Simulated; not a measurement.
# Te2LaCu, a composed functional: a self-consistent calculation at fixed positions

Program: an electronic-structure code (development build), plane waves with its own PAW datasets. The cell is a known structure type with other elements put in, at an estimated volume. It was generated, and needn't be a real material.

## Input

Lengths are in Å, energies in eV and positions fractional. Keys for the starting density, mixing and convergence are left out.

```yaml
crystal:
  lattice:
    - [4.286416, 0.0, 0.0]
    - [0.0, 4.286416, 0.0]
    - [0.0, 0.0, 6.061914]
  atoms:
    - { symbol: Te, position: [0.0, 0.0, 0.0] }
    - { symbol: Te, position: [0.5, 0.5, 0.5] }
    - { symbol: La, position: [0.0, 0.0, 0.5] }
    - { symbol: Cu, position: [0.5, 0.5, 0.0] }
kpoints:
  mp_grid: { grid: [3, 3, 2], shift: [0, 0, 0] }
magnetization:
  spin_polarized: false
scf:
  occupations: { method: fermi_dirac, width: 0.1455 }
hamiltonian:
  pseudopotentials: { kind: paw }
  xc:
    exchange: pbe
    correlation: pbe
    exx: { coeff: 0.184, omega: 0.278 }
basis:
  ecutwfc: 420
```

## Result

The hybrid ran on the mesh above. Its free energy and density were then corrected to a 4×4×3 mesh, by adding the change that a PBE run showed between the two meshes.

- Free energy: -26847.2096 eV per cell, -6711.8024 eV per atom (its zero depends on the PAW datasets)
- Valence electrons: 62
- k-points at the start of the run: 6
- Spin: not polarised

Electrons near each atom are the smooth valence density's integral over a sphere (radii in Å: Te 1.40, La 1.40, Cu 1.40). The spheres may overlap, only waves up to 11 Å⁻¹ are summed, and the values aren't ionic charges.

| Atom | Electrons |
|---|---|
| Te 1 | 14.19 |
| Te 2 | 14.36 |
| La 3 | 8.28 |
| Cu 4 | 18.05 |

Long-wave Fourier components of the smooth valence density, as the integral over the cell of the density times exp(-iG·r), in electrons:

| h k l | d, Å | Re | Im |
|---|---|---|---|
| 0 0 1 | 6.062 | 9.49 | 0.00 |
| 0 1 0 | 4.286 | -10.1 | 0.00 |
| 1 0 0 | 4.286 | -10.1 | 0.00 |
| 0 1 1 | 3.500 | 0.81 | 0.00 |
| 0 1 -1 | 3.500 | 0.81 | 0.00 |
| 1 0 1 | 3.500 | 0.81 | 0.00 |
| 1 0 -1 | 3.500 | 0.81 | 0.00 |
| 0 0 2 | 3.031 | 37.7 | 0.00 |
| 1 1 0 | 3.031 | 37.7 | 0.00 |
| 1 -1 0 | 3.031 | 37.7 | 0.00 |
| 1 1 1 | 2.711 | 10.6 | 0.00 |
| 1 1 -1 | 2.711 | 10.6 | 0.00 |
| 1 -1 1 | 2.711 | 10.6 | 0.00 |
| 1 -1 -1 | 2.711 | 10.6 | 0.00 |

This state isn't known to be the ground state.
